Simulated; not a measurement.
# SnTl2S6As2, a composed functional: a self-consistent calculation at fixed positions

Program: an electronic-structure code (development build), plane waves with its own PAW datasets. The cell is a crystal's, with a point defect. It was generated, and needn't be a real material.

## Input

Lengths are in Å, energies in eV and positions fractional. Keys for the starting density, mixing and convergence are left out.

```yaml
crystal:
  lattice:
    - [6.464722, -0.094359, 0.08743]
    - [-3.314078, 5.701141, 0.051706]
    - [0.093764, 0.118166, 7.052685]
  atoms:
    - { symbol: Sn, position: [0.989607, 0.012932, 0.98359] }
    - { symbol: Tl, position: [0.353159, 0.688744, 0.375274] }
    - { symbol: S, position: [0.674046, 0.332748, 0.611727] }
    - { symbol: As, position: [0.310347, 0.678096, 0.929446] }
    - { symbol: As, position: [0.665111, 0.320003, 0.076456] }
    - { symbol: S, position: [0.203243, 0.351552, 0.755789] }
    - { symbol: S, position: [0.665893, 0.839261, 0.765867] }
    - { symbol: S, position: [0.134582, 0.796295, 0.765819] }
    - { symbol: S, position: [0.770279, 0.651865, 0.231938] }
    - { symbol: S, position: [0.306486, 0.113988, 0.221324] }
    - { symbol: Tl, position: [0.865228, 0.225529, 0.226058] }
kpoints:
  mp_grid: { grid: [3, 3, 3], shift: [0.5, 0.5, 0.5] }
magnetization:
  spin_polarized: false
scf:
  occupations: { method: cold, width: 0.0104 }
  lower_state_search: "off"
hamiltonian:
  pseudopotentials: { kind: paw }
  xc: { exchange: b88, correlation: lda }
basis:
  ecutwfc: 420
```

## Result

- Free energy: -44600.1212 eV per cell, -4054.5565 eV per atom (its zero depends on the PAW datasets)
- Energy extrapolated to zero smearing: -44600.1211 eV per cell
- Valence electrons: 106
- k-points at the start of the run: 14
- Spin: not polarised

Electrons near each atom are the smooth valence density's integral over a sphere (radii in Å: Sn 1.40, Tl 1.40, S 1.32, As 1.40). The spheres may overlap, only waves up to 11 Å⁻¹ are summed, and the values aren't ionic charges.

| Atom | Electrons |
|---|---|
| Sn 1 | 12.50 |
| Tl 2 | 11.21 |
| S 3 | 4.91 |
| As 4 | 14.49 |
| As 5 | 14.90 |
| S 6 | 5.36 |
| S 7 | 5.42 |
| S 8 | 5.54 |
| S 9 | 5.36 |
| S 10 | 5.42 |
| Tl 11 | 11.89 |

Long-wave Fourier components of the smooth valence density, as the integral over the cell of the density times exp(-iG·r), in electrons:

| h k l | d, Å | Re | Im |
|---|---|---|---|
| 0 0 1 | 7.048 | 29.1 | -9.63 |
| 1 -1 0 | 5.682 | -11.7 | 9.89 |
| 0 1 0 | 5.650 | -2.61 | -0.34 |
| 1 0 0 | 5.538 | -0.47 | -0.09 |
| 0 1 1 | 4.484 | -7.82 | -3.85 |
| 1 0 1 | 4.443 | 19.7 | 4.35 |
| 1 -1 1 | 4.439 | -1.71 | 4.18 |
| 1 -1 -1 | 4.408 | 5.39 | -8.38 |
| 0 1 -1 | 4.336 | 19.3 | -6.08 |
| 1 0 -1 | 4.272 | -5.26 | 1.65 |
| 0 0 2 | 3.524 | -1.10 | 3.38 |
| 1 -2 0 | 3.297 | 29.7 | -0.62 |
| 2 -1 0 | 3.230 | 27.6 | 4.25 |
| 1 1 0 | 3.213 | 37.4 | -4.98 |

This state isn't known to be the ground state.
